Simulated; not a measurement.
# NaPt3Be2F8, PBE: a self-consistent calculation at fixed positions

Program: an electronic-structure code (development build), plane waves with its own PAW datasets. The cell is a known structure type with other elements put in, then strained and with its atoms displaced. It was generated, and needn't be a real material.

## Input

Lengths are in Å, energies in eV and positions fractional. Keys for the starting density, mixing and convergence are left out.

```yaml
crystal:
  lattice:
    - [5.052483, -0.001087, 0.004744]
    - [-2.527183, 4.347421, -0.009687]
    - [0.006176, -0.010995, 6.561816]
  atoms:
    - { symbol: Na, position: [0.984116, 0.988034, 0.984051] }
    - { symbol: Pt, position: [0.029412, 0.022398, 0.498615] }
    - { symbol: Pt, position: [0.339838, 0.667712, 0.151749] }
    - { symbol: Pt, position: [0.690263, 0.329689, 0.85605] }
    - { symbol: Be, position: [0.305573, 0.683971, 0.743752] }
    - { symbol: Be, position: [0.672292, 0.329978, 0.251444] }
    - { symbol: F, position: [0.362592, 0.693519, 0.55258] }
    - { symbol: F, position: [0.666017, 0.325112, 0.476201] }
    - { symbol: F, position: [0.200234, 0.815096, 0.838441] }
    - { symbol: F, position: [0.201735, 0.365344, 0.821039] }
    - { symbol: F, position: [0.62341, 0.821881, 0.827448] }
    - { symbol: F, position: [0.814018, 0.221885, 0.184907] }
    - { symbol: F, position: [0.403528, 0.205777, 0.178269] }
    - { symbol: F, position: [0.812127, 0.596605, 0.170758] }
kpoints:
  mp_grid: { grid: [4, 4, 3], shift: [0.5, 0.5, 0.0] }
magnetization:
  spin_polarized: false
scf:
  occupations: { method: fermi_dirac }
  lower_state_search: "off"
hamiltonian:
  pseudopotentials: { kind: paw }
  xc: pbe
basis:
  ecutwfc: 420
```

## Result

- Free energy: -45692.5303 eV per cell, -3263.7522 eV per atom (its zero depends on the PAW datasets)
- Energy extrapolated to zero smearing: -45692.2294 eV per cell
- Valence electrons: 123
- k-points at the start of the run: 24
- Spin: not polarised

Electrons near each atom are the smooth valence density's integral over a sphere (radii in Å: Na 1.40, Pt 1.40, Be 1.31, F 0.96). The spheres may overlap, only waves up to 11 Å⁻¹ are summed, and the values aren't ionic charges.

| Atom | Electrons |
|---|---|
| Na 1 | 9.45 |
| Pt 2 | 16.42 |
| Pt 3 | 16.58 |
| Pt 4 | 16.62 |
| Be 5 | 10.96 |
| Be 6 | 13.09 |
| F 7 | 6.86 |
| F 8 | 6.75 |
| F 9 | 6.96 |
| F 10 | 6.80 |
| F 11 | 6.82 |
| F 12 | 6.98 |
| F 13 | 6.91 |
| F 14 | 6.92 |

Long-wave Fourier components of the smooth valence density, as its integral over the cell times exp(-iG·r), in electrons:

| h k l | d, Å | Re | Im |
|---|---|---|---|
| 0 0 1 | 6.562 | 16.5 | 0.98 |
| 1 -1 0 | 4.369 | -3.11 | -0.20 |
| 1 0 0 | 4.367 | -0.42 | 0.44 |
| 0 1 0 | 4.347 | 0.55 | -3.06 |
| 1 -1 1 | 3.642 | -8.98 | 0.93 |
| 1 0 -1 | 3.636 | -4.51 | 1.73 |
| 1 0 1 | 3.636 | -6.96 | 4.65 |
| 1 -1 -1 | 3.631 | -8.10 | -0.84 |
| 0 1 -1 | 3.630 | -9.01 | -1.34 |
| 0 1 1 | 3.618 | -7.83 | 5.31 |
| 0 0 2 | 3.281 | 0.73 | 0.87 |
| 1 -1 2 | 2.628 | 23.9 | -0.64 |
| 1 0 -2 | 2.623 | 23.7 | -4.19 |
| 1 0 2 | 2.623 | 4.02 | 3.71 |

This state isn't known to be the ground state.
